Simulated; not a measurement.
# PtAl2, HSE06: a self-consistent calculation at fixed positions

Program: an electronic-structure code (development build), plane waves with its own PAW datasets. The cell matches entry 9009032 of the Crystallography Open Database, at 0.996 times its volume per atom.

## Input

Lengths are in Å, energies in eV and positions fractional. Keys for the starting density, mixing and convergence are left out.

```yaml
crystal:
  lattice:
    - [0.0, 2.951212, 2.951212]
    - [2.951212, 0.0, 2.951212]
    - [2.951212, 2.951212, 0.0]
  atoms:
    - { symbol: Pt, position: [0.0, 0.0, 0.0] }
    - { symbol: Al, position: [0.25, 0.25, 0.25] }
    - { symbol: Al, position: [0.75, 0.75, 0.75] }
kpoints:
  mp_grid: { grid: [3, 3, 3], shift: [0, 0, 0] }
magnetization:
  spin_polarized: false
scf:
  occupations: { method: fermi_dirac }
hamiltonian:
  pseudopotentials: { kind: paw }
  xc: hse06
basis:
  ecutwfc: 420
```

## Result

The hybrid ran on the mesh above. Its free energy and density were then corrected to a 5×5×5 mesh, by adding the change that a PBE run showed between the two meshes.

- Free energy: -13603.8303 eV per cell, -4534.6101 eV per atom (its zero depends on the PAW datasets)
- Valence electrons: 24
- k-points at the start of the run: 4
- Spin: not polarised

Electrons near each atom are the smooth valence density's integral over a sphere (radii in Å: Pt 1.40, Al 1.40). The spheres may overlap, only waves up to 11 Å⁻¹ are summed, and the values aren't ionic charges.

| Atom | Electrons |
|---|---|
| Pt 1 | 17.39 |
| Al 2 | 2.29 |
| Al 3 | 2.29 |

Long-wave Fourier components of the smooth valence density, as its integral over the cell times exp(-iG·r), in electrons:

| h k l | d, Å | Re | Im |
|---|---|---|---|
| 0 0 1 | 3.408 | 12.1 | 0.00 |
| 0 1 0 | 3.408 | 12.1 | 0.00 |
| 1 0 0 | 3.408 | 12.1 | 0.00 |
| 1 1 1 | 3.408 | 12.1 | 0.00 |
| 0 1 1 | 2.951 | 9.85 | 0.00 |
| 1 0 1 | 2.951 | 9.85 | 0.00 |
| 1 1 0 | 2.951 | 9.85 | 0.00 |
| 0 1 -1 | 2.087 | 6.57 | 0.00 |
| 1 0 -1 | 2.087 | 6.57 | 0.00 |
| 1 1 2 | 2.087 | 6.57 | 0.00 |
| 1 2 1 | 2.087 | 6.57 | 0.00 |
| 1 -1 0 | 2.087 | 6.57 | 0.00 |
| 2 1 1 | 2.087 | 6.57 | 0.00 |
| 0 1 2 | 1.780 | 4.96 | 0.00 |

This state isn't known to be the ground state.
